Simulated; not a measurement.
# PrNi2Si2, r2SCAN: a self-consistent calculation at fixed positions

Program: an electronic-structure code (development build), plane waves with its own PAW datasets. The cell is a known structure type with other elements put in, at an estimated volume. It was generated, and needn't be a real material.

## Input

Lengths are in Å, energies in eV and positions fractional. Keys for the starting density, mixing and convergence are left out.

```yaml
crystal:
  lattice:
    - [0.0, 4.024116, 0.0]
    - [4.024116, 0.0, 0.0]
    - [2.012058, 2.012058, -4.820985]
  atoms:
    - { symbol: Pr, position: [0.0, 0.0, 0.0] }
    - { symbol: Ni, position: [0.75, 0.25, 0.5] }
    - { symbol: Ni, position: [0.25, 0.75, 0.5] }
    - { symbol: Si, position: [0.368, 0.368, 0.264] }
    - { symbol: Si, position: [0.632, 0.632, 0.736] }
kpoints:
  mp_grid: { grid: [5, 5, 4], shift: [0.5, 0.5, 0.0] }
magnetization:
  spin_polarized: false
scf:
  occupations: { method: gaussian, width: 0.1364 }
  lower_state_search: standard
hamiltonian:
  pseudopotentials: { kind: paw }
  xc: r2scan
basis:
  ecutwfc: 500
```

## Result

- Free energy: -19920.2157 eV per cell, -3984.0431 eV per atom (its zero depends on the PAW datasets)
- Energy extrapolated to zero smearing: -19920.1681 eV per cell
- Valence electrons: 57
- k-points at the start of the run: 33
- Spin: not polarised

Electrons near each atom are the smooth valence density's integral over a sphere (radii in Å: Pr 1.40, Ni 1.38, Si 1.40). The spheres may overlap, only waves up to 11 Å⁻¹ are summed, and the values aren't ionic charges.

| Atom | Electrons |
|---|---|
| Pr 1 | 10.42 |
| Ni 2 | 17.97 |
| Ni 3 | 17.97 |
| Si 4 | 3.70 |
| Si 5 | 3.70 |

Long-wave Fourier components of the smooth valence density, as its integral over the cell times exp(-iG·r), in electrons:

| h k l | d, Å | Re | Im |
|---|---|---|---|
| 0 0 1 | 4.821 | -23.5 | 0.00 |
| 0 1 0 | 3.714 | 4.84 | 0.00 |
| 0 1 1 | 3.714 | 4.84 | 0.00 |
| 1 0 0 | 3.714 | 4.84 | 0.00 |
| 1 0 1 | 3.714 | 4.84 | 0.00 |
| 1 1 1 | 2.845 | -19.7 | 0.00 |
| 1 -1 0 | 2.845 | -19.7 | 0.00 |
| 0 1 2 | 2.511 | 4.97 | 0.00 |
| 0 1 -1 | 2.511 | 4.97 | 0.00 |
| 1 0 2 | 2.511 | 4.97 | 0.00 |
| 1 0 -1 | 2.511 | 4.97 | 0.00 |
| 1 1 0 | 2.450 | 28.1 | 0.00 |
| 1 1 2 | 2.450 | 28.1 | 0.00 |
| 1 -1 1 | 2.450 | 28.1 | 0.00 |

This state isn't known to be the ground state.
